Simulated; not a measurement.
# CBr2H2, r2SCAN: a self-consistent calculation at fixed positions

Program: an electronic-structure code (development build), plane waves with its own PAW datasets. The system is an isolated atom, molecule or cluster in a periodic box.

## Input

Lengths are in Å, energies in eV and positions fractional. Keys for the starting density, mixing and convergence are left out.

```yaml
crystal:
  lattice:
    - [11.147991, 0.0, 0.0]
    - [0.0, 11.102903, 0.0]
    - [0.0, 0.0, 12.09909]
  atoms:
    - { symbol: C, position: [0.50545592, 0.495804252, 0.488783973] }
    - { symbol: Br, position: [0.595126241, 0.497074271, 0.62695302] }
    - { symbol: Br, position: [0.578302763, 0.593482095, 0.37304698] }
    - { symbol: H, position: [0.490634887, 0.406517905, 0.468778905] }
    - { symbol: H, position: [0.404873759, 0.528950618, 0.51572428] }
kpoints:
  mp_grid: { grid: [1, 1, 1], shift: [0.0, 0.0, 0.0] }
magnetization:
  spin_polarized: false
scf:
  occupations: { method: gaussian, width: 0.0293 }
  lower_state_search: "off"
hamiltonian:
  pseudopotentials: { kind: paw }
  xc: r2scan
basis:
  ecutwfc: 500
```

## Result

- Free energy: -5869.0383 eV per cell, -1173.8077 eV per atom (its zero depends on the PAW datasets)
- Energy extrapolated to zero smearing: -5869.0383 eV per cell
- Valence electrons: 20
- k-points at the start of the run: 1
- Spin: not polarised

Electrons near each atom are the smooth valence density's integral over a sphere (radii in Å: C 1.06, Br 1.40, H 0.66). The spheres may overlap, only waves up to 11 Å⁻¹ are summed, and the values aren't ionic charges.

| Atom | Electrons |
|---|---|
| C 1 | 4.13 |
| Br 2 | 6.18 |
| Br 3 | 6.16 |
| H 4 | 0.95 |
| H 5 | 0.73 |

Long-wave Fourier components of the smooth valence density, as its integral over the cell times exp(-iG·r), in electrons:

| h k l | d, Å | Re | Im |
|---|---|---|---|
| 0 0 1 | 12.099 | -15.0 | -0.33 |
| 1 0 0 | 11.148 | -16.8 | 6.42 |
| 0 1 0 | 11.103 | -17.6 | 3.11 |
| 1 0 1 | 8.198 | 12.3 | -3.59 |
| 1 0 -1 | 8.198 | 13.1 | -4.73 |
| 0 1 1 | 8.181 | 15.7 | -2.37 |
| 0 1 -1 | 8.181 | 10.8 | -1.53 |
| 1 1 0 | 7.867 | 13.3 | -8.01 |
| 1 -1 0 | 7.867 | 16.2 | -3.02 |
| 1 1 1 | 6.595 | -11.6 | 6.27 |
| 1 1 -1 | 6.595 | -8.93 | 3.90 |
| 1 -1 1 | 6.595 | -9.56 | 0.99 |
| 1 -1 -1 | 6.595 | -14.9 | 3.06 |
| 0 0 2 | 6.050 | 4.72 | 0.59 |

This state isn't known to be the ground state.
